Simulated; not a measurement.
# BeF6Mg2, a composed functional: a self-consistent calculation at fixed positions

Program: an electronic-structure code (development build), plane waves with its own PAW datasets. The cell is a known structure type with other elements put in, then strained and with its atoms displaced. It was generated, and needn't be a real material.

## Input

Lengths are in Å, energies in eV and positions fractional. Keys for the starting density, mixing and convergence are left out.

```yaml
crystal:
  lattice:
    - [5.97114, -0.049798, 0.094074]
    - [-3.028696, 5.102881, -0.055029]
    - [0.077905, -0.007642, 4.876644]
  atoms:
    - { symbol: Be, position: [0.97954, 0.009495, 0.998216] }
    - { symbol: F, position: [0.149888, 0.893115, 0.195938] }
    - { symbol: F, position: [0.158534, 0.276734, 0.214689] }
    - { symbol: F, position: [0.725278, 0.877829, 0.236908] }
    - { symbol: F, position: [0.841946, 0.129882, 0.819583] }
    - { symbol: F, position: [0.271581, 0.106078, 0.792421] }
    - { symbol: F, position: [0.867226, 0.707753, 0.776309] }
    - { symbol: Mg, position: [0.344091, 0.678585, 0.287922] }
    - { symbol: Mg, position: [0.678108, 0.334594, 0.725574] }
kpoints:
  mp_grid: { grid: [2, 2, 3], shift: [0, 0, 0] }
magnetization:
  spin_polarized: false
scf:
  occupations: { method: fermi_dirac, width: 0.0291 }
hamiltonian:
  pseudopotentials: { kind: paw }
  xc:
    exchange: pbe
    correlation: pbe
    exx: { coeff: 0.337, omega: 0.228 }
basis:
  ecutwfc: 420
```

## Result

The hybrid ran on the mesh above. Its free energy and density were then corrected to a 4×4×4 mesh, by adding the change that a PBE run showed between the two meshes.

- Free energy: -8797.5636 eV per cell, -977.5071 eV per atom (its zero depends on the PAW datasets)
- Valence electrons: 64
- k-points at the start of the run: 8
- Spin: not polarised

Electrons near each atom are the smooth valence density's integral over a sphere (radii in Å: Be 1.31, F 0.96, Mg 1.40). The spheres may overlap, only waves up to 11 Å⁻¹ are summed, and the values aren't ionic charges.

| Atom | Electrons |
|---|---|
| Be 1 | 3.70 |
| F 2 | 6.75 |
| F 3 | 6.77 |
| F 4 | 6.78 |
| F 5 | 6.81 |
| F 6 | 6.76 |
| F 7 | 6.77 |
| Mg 8 | 8.87 |
| Mg 9 | 9.11 |

Long-wave Fourier components of the smooth valence density, as its integral over the cell times exp(-iG·r), in electrons:

| h k l | d, Å | Re | Im |
|---|---|---|---|
| 1 -1 0 | 5.184 | 6.18 | -1.26 |
| 1 0 0 | 5.108 | 6.55 | 0.15 |
| 0 1 0 | 5.077 | 10.2 | -0.07 |
| 0 0 1 | 4.875 | 7.66 | -0.25 |
| 1 -1 1 | 3.603 | 24.3 | -3.96 |
| 1 0 1 | 3.573 | -14.0 | 0.96 |
| 0 1 -1 | 3.521 | -10.6 | -0.61 |
| 0 1 1 | 3.512 | 22.8 | -3.87 |
| 1 -1 -1 | 3.501 | -16.6 | 2.19 |
| 1 0 -1 | 3.482 | 24.9 | -1.82 |
| 2 -1 0 | 2.984 | 4.86 | -4.47 |
| 1 -2 0 | 2.966 | 6.41 | -0.35 |
| 1 1 0 | 2.923 | 6.22 | -2.22 |
| 2 -2 0 | 2.592 | -21.3 | -0.63 |

This state isn't known to be the ground state.
